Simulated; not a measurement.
# Mn2Bi2O7, a composed functional: a self-consistent calculation at fixed positions

Program: an electronic-structure code (development build), plane waves with its own PAW datasets. The cell is a known structure type with other elements put in, at an estimated volume. It was generated, and needn't be a real material.

## Input

Lengths are in Å, energies in eV and positions fractional. Keys for the starting density, mixing and convergence are left out.

```yaml
crystal:
  lattice:
    - [3.81207117, 4.44520535, 0.0]
    - [3.81207117, -4.44520535, 0.0]
    - [1.80533021, 0.0, -4.90514308]
  atoms:
    - { symbol: Mn, position: [0.314, 0.686, 0.5] }
    - { symbol: Mn, position: [0.686, 0.314, 0.5] }
    - { symbol: Bi, position: [0.204, 0.204, 0.095] }
    - { symbol: Bi, position: [0.796, 0.796, 0.905] }
    - { symbol: O, position: [0.0, 0.0, 0.0] }
    - { symbol: O, position: [0.397, 0.397, 0.762] }
    - { symbol: O, position: [0.603, 0.603, 0.238] }
    - { symbol: O, position: [0.39, 0.06, 0.303] }
    - { symbol: O, position: [0.94, 0.61, 0.697] }
    - { symbol: O, position: [0.61, 0.94, 0.697] }
    - { symbol: O, position: [0.06, 0.39, 0.303] }
kpoints:
  mp_grid: { grid: [3, 3, 4], shift: [0.5, 0.5, 0.0] }
magnetization:
  spin_polarized: false
scf:
  occupations: { method: fermi_dirac }
  lower_state_search: "off"
hamiltonian:
  pseudopotentials: { kind: paw }
  xc:
    exchange: { pbe: { weight: 1.0, kappa: 0.515, mu: 0.2414 } }
    correlation: pbe
basis:
  ecutwfc: 420
```

## Result

- Free energy: -36583.1973 eV per cell, -3325.7452 eV per atom (its zero depends on the PAW datasets)
- Energy extrapolated to zero smearing: -36582.8550 eV per cell
- Valence electrons: 102
- k-points at the start of the run: 14
- Spin: not polarised

Electrons near each atom are the smooth valence density's integral over a sphere (radii in Å: Mn 1.40, Bi 1.40, O 0.95). The spheres may overlap, only waves up to 11 Å⁻¹ are summed, and the values aren't ionic charges.

| Atom | Electrons |
|---|---|
| Mn 1 | 14.09 |
| Mn 2 | 14.09 |
| Bi 3 | 14.26 |
| Bi 4 | 14.26 |
| O 5 | 6.06 |
| O 6 | 5.75 |
| O 7 | 5.75 |
| O 8 | 5.68 |
| O 9 | 5.68 |
| O 10 | 5.68 |
| O 11 | 5.68 |

Long-wave Fourier components of the smooth valence density, as its integral over the cell times exp(-iG·r), in electrons:

| h k l | d, Å | Re | Im |
|---|---|---|---|
| 0 1 0 | 5.574 | -5.06 | 0.00 |
| 1 0 0 | 5.574 | -5.06 | 0.00 |
| 0 0 1 | 4.905 | -7.77 | 0.00 |
| 1 -1 0 | 4.445 | 9.77 | 0.00 |
| 0 1 1 | 4.301 | 3.61 | 0.00 |
| 1 0 1 | 4.301 | 3.61 | 0.00 |
| 1 1 0 | 3.578 | -3.94 | 0.00 |
| 1 1 1 | 3.528 | -44.2 | 0.00 |
| 1 -1 1 | 3.294 | 37.5 | 0.00 |
| 1 -1 -1 | 3.294 | 37.5 | 0.00 |
| 0 1 -1 | 3.272 | 28.5 | 0.00 |
| 1 0 -1 | 3.272 | 28.5 | 0.00 |
| 0 2 0 | 2.787 | -11.4 | 0.00 |
| 2 0 0 | 2.787 | -11.4 | 0.00 |

This state isn't known to be the ground state.
